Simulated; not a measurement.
# Ni4W, HSE06: a self-consistent calculation at fixed positions

Program: an electronic-structure code (development build), plane waves with its own PAW datasets. The cell matches entry 1523560 of the Crystallography Open Database, at 0.987 times its volume per atom.

## Input

Lengths are in Å, energies in eV and positions fractional. Keys for the starting density, mixing and convergence are left out.

```yaml
crystal:
  lattice:
    - [0.0, 0.0, 3.537069]
    - [2.852154, -2.852154, 1.768535]
    - [2.852154, 2.852154, -1.768535]
  atoms:
    - { symbol: Ni, position: [0.4, 0.8, 0.6] }
    - { symbol: Ni, position: [0.2, 0.4, 0.8] }
    - { symbol: Ni, position: [0.6, 0.2, 0.4] }
    - { symbol: Ni, position: [0.8, 0.6, 0.2] }
    - { symbol: W, position: [0.0, 0.0, 0.0] }
kpoints:
  mp_grid: { grid: [4, 3, 3], shift: [0, 0, 0] }
magnetization:
  spin_polarized: false
scf:
  occupations: { method: fermi_dirac, width: 0.1077 }
hamiltonian:
  pseudopotentials: { kind: paw }
  xc: hse06
basis:
  ecutwfc: 420
```

## Result

The hybrid ran on the mesh above. Its free energy and density were then corrected to a 6×5×5 mesh, by adding the change that a PBE run showed between the two meshes.

- Free energy: -33736.1490 eV per cell, -6747.2298 eV per atom (its zero depends on the PAW datasets)
- Valence electrons: 86
- k-points at the start of the run: 19
- Spin: not polarised

Electrons near each atom are the smooth valence density's integral over a sphere (radii in Å: Ni 1.38, W 1.40). The spheres may overlap, only waves up to 11 Å⁻¹ are summed, and the values aren't ionic charges.

| Atom | Electrons |
|---|---|
| Ni 1 | 18.15 |
| Ni 2 | 18.15 |
| Ni 3 | 18.15 |
| Ni 4 | 18.15 |
| W 5 | 12.55 |

Long-wave Fourier components of the smooth valence density, as its integral over the cell times exp(-iG·r), in electrons:

| h k l | d, Å | Re | Im |
|---|---|---|---|
| 0 1 0 | 4.034 | -5.78 | 0.00 |
| 0 0 1 | 4.034 | -5.78 | 0.00 |
| 1 0 0 | 3.006 | -6.46 | 0.00 |
| 1 0 -1 | 3.006 | -6.46 | 0.00 |
| 1 1 0 | 3.006 | -6.46 | 0.00 |
| 1 1 -1 | 3.006 | -6.46 | 0.00 |
| 0 1 1 | 2.852 | -6.60 | 0.00 |
| 0 1 -1 | 2.852 | -6.60 | 0.00 |
| 1 1 1 | 2.069 | -6.68 | 0.00 |
| 1 2 0 | 2.069 | 47.3 | 0.00 |
| 1 -1 -1 | 2.069 | 47.2 | 0.00 |
| 1 0 1 | 2.069 | 47.2 | 0.00 |
| 1 2 -1 | 2.069 | -6.68 | 0.00 |
| 1 -1 0 | 2.069 | -6.68 | 0.00 |

This state isn't known to be the ground state.
